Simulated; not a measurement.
# SnGe2Cl6, PBE: a self-consistent calculation at fixed positions

Program: an electronic-structure code (development build), plane waves with its own PAW datasets. The cell is a known structure type with other elements put in, at an estimated volume. It was generated, and needn't be a real material.

## Input

Lengths are in Å, energies in eV and positions fractional. Keys for the starting density, mixing and convergence are left out.

```yaml
crystal:
  lattice:
    - [0.0, 4.901124, 4.901124]
    - [4.901124, 0.0, 4.901124]
    - [4.901124, 4.901124, 0.0]
  atoms:
    - { symbol: Sn, position: [0.0, 0.0, 0.0] }
    - { symbol: Ge, position: [0.25, 0.25, 0.25] }
    - { symbol: Ge, position: [0.75, 0.75, 0.75] }
    - { symbol: Cl, position: [0.76, 0.24, 0.24] }
    - { symbol: Cl, position: [0.24, 0.76, 0.24] }
    - { symbol: Cl, position: [0.24, 0.76, 0.76] }
    - { symbol: Cl, position: [0.76, 0.24, 0.76] }
    - { symbol: Cl, position: [0.24, 0.24, 0.76] }
    - { symbol: Cl, position: [0.76, 0.76, 0.24] }
kpoints:
  mp_grid: { grid: [3, 3, 3], shift: [0.0, 0.0, 0.0] }
magnetization:
  spin_polarized: false
scf:
  occupations: { method: fermi_dirac }
  lower_state_search: "off"
hamiltonian:
  pseudopotentials: { kind: paw }
  xc: pbe
basis:
  ecutwfc: 420
```

## Result

- Free energy: -21093.1528 eV per cell, -2343.6836 eV per atom (its zero depends on the PAW datasets)
- Energy extrapolated to zero smearing: -21093.0127 eV per cell
- Valence electrons: 84
- k-points at the start of the run: 4
- Spin: not polarised

Electrons near each atom are the smooth valence density's integral over a sphere (radii in Å: Sn 1.40, Ge 1.40, Cl 1.28). The spheres may overlap, only waves up to 11 Å⁻¹ are summed, and the values aren't ionic charges.

| Atom | Electrons |
|---|---|
| Sn 1 | 12.59 |
| Ge 2 | 12.11 |
| Ge 3 | 12.11 |
| Cl 4 | 6.23 |
| Cl 5 | 6.23 |
| Cl 6 | 6.23 |
| Cl 7 | 6.23 |
| Cl 8 | 6.23 |
| Cl 9 | 6.23 |

Long-wave Fourier components of the smooth valence density, as its integral over the cell times exp(-iG·r), in electrons:

| h k l | d, Å | Re | Im |
|---|---|---|---|
| 0 1 0 | 5.659 | 13.7 | 0.00 |
| 1 0 0 | 5.659 | 13.7 | 0.00 |
| 0 0 1 | 5.659 | 13.7 | 0.00 |
| 1 1 1 | 5.659 | 13.7 | 0.00 |
| 0 1 1 | 4.901 | -1.51 | 0.00 |
| 1 0 1 | 4.901 | -1.51 | 0.00 |
| 1 1 0 | 4.901 | -1.51 | 0.00 |
| 1 -1 0 | 3.466 | 21.1 | 0.00 |
| 1 2 1 | 3.466 | 21.1 | 0.00 |
| 2 1 1 | 3.466 | 21.1 | 0.00 |
| 0 1 -1 | 3.466 | 21.1 | 0.00 |
| 1 0 -1 | 3.466 | 21.1 | 0.00 |
| 1 1 2 | 3.466 | 21.1 | 0.00 |
| 0 2 1 | 2.955 | 7.51 | 0.00 |

This state isn't known to be the ground state.
